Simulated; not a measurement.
# C2Y4Cr4B4, r2SCAN: a self-consistent calculation at fixed positions

Program: an electronic-structure code (development build), plane waves with its own PAW datasets. The cell is a stack of two films. It was generated, and needn't be a real material.

## Input

Lengths are in Å, energies in eV and positions fractional. Keys for the starting density, mixing and convergence are left out.

```yaml
crystal:
  lattice:
    - [3.409251, -0.010463, 0.006601]
    - [0.946717, -3.048462, 0.017361]
    - [0.041198, -0.105385, 20.771033]
  atoms:
    - { symbol: C, position: [0.928, 0.595937, 0.168739] }
    - { symbol: C, position: [0.652564, 0.311783, 0.486666] }
    - { symbol: "Y", position: [0.28365, 0.920496, 0.088225] }
    - { symbol: "Y", position: [0.985135, 0.588222, 0.427143] }
    - { symbol: "Y", position: [0.580564, 0.284098, 0.240118] }
    - { symbol: "Y", position: [0.341712, 0.954919, 0.57011] }
    - { symbol: Cr, position: [0.235407, 0.573332, 0.695859] }
    - { symbol: Cr, position: [0.728967, 0.516728, 0.862099] }
    - { symbol: Cr, position: [0.184893, 0.056971, 0.791257] }
    - { symbol: Cr, position: [0.720303, 0.058191, 0.967034] }
    - { symbol: B, position: [0.745403, 0.572597, 0.772336] }
    - { symbol: B, position: [0.208305, 0.550973, 0.938703] }
    - { symbol: B, position: [0.664083, 0.050628, 0.716097] }
    - { symbol: B, position: [0.194554, 0.054534, 0.884907] }
kpoints:
  mp_grid: { grid: [6, 6, 1], shift: [0.5, 0.0, 0.5] }
magnetization:
  spin_polarized: false
scf:
  occupations: { method: fermi_dirac }
  lower_state_search: "off"
hamiltonian:
  pseudopotentials: { kind: paw }
  xc: r2scan
basis:
  ecutwfc: 500
```

## Result

- Free energy: -30094.5273 eV per cell, -2149.6091 eV per atom (its zero depends on the PAW datasets)
- Energy extrapolated to zero smearing: -30094.3414 eV per cell
- Valence electrons: 120
- k-points at the start of the run: 18
- Spin: not polarised

Electrons near each atom are the smooth valence density's integral over a sphere (radii in Å: C 1.06, Y 1.40, Cr 1.40, B 1.15). The spheres may overlap, only waves up to 11 Å⁻¹ are summed, and the values aren't ionic charges.

| Atom | Electrons |
|---|---|
| C 1 | 3.60 |
| C 2 | 3.79 |
| Y 3 | 8.91 |
| Y 4 | 9.23 |
| Y 5 | 8.97 |
| Y 6 | 8.92 |
| Cr 7 | 13.82 |
| Cr 8 | 14.36 |
| Cr 9 | 14.39 |
| Cr 10 | 13.59 |
| B 11 | 3.47 |
| B 12 | 3.02 |
| B 13 | 3.11 |
| B 14 | 3.37 |

Long-wave Fourier components of the smooth valence density, as its integral over the cell times exp(-iG·r), in electrons:

| h k l | d, Å | Re | Im |
|---|---|---|---|
| 0 0 1 | 20.770 | 14.6 | 28.4 |
| 0 0 2 | 10.385 | -5.98 | 8.46 |
| 0 0 3 | 6.923 | -12.6 | -2.75 |
| 0 0 4 | 5.192 | 7.79 | 9.59 |
| 0 0 5 | 4.154 | 1.58 | -3.40 |
| 0 0 6 | 3.462 | -7.81 | 0.64 |
| 1 0 0 | 3.253 | -0.88 | -3.07 |
| 1 0 1 | 3.214 | 8.71 | 14.6 |
| 1 0 -1 | 3.213 | -12.3 | 9.18 |
| 1 0 2 | 3.105 | -21.6 | 19.0 |
| 1 0 -2 | 3.103 | 18.7 | 5.88 |
| 0 1 0 | 3.045 | 0.77 | -0.72 |
| 0 1 1 | 3.018 | 7.32 | -3.29 |
| 0 1 -1 | 3.009 | 13.1 | -3.99 |

This state isn't known to be the ground state.
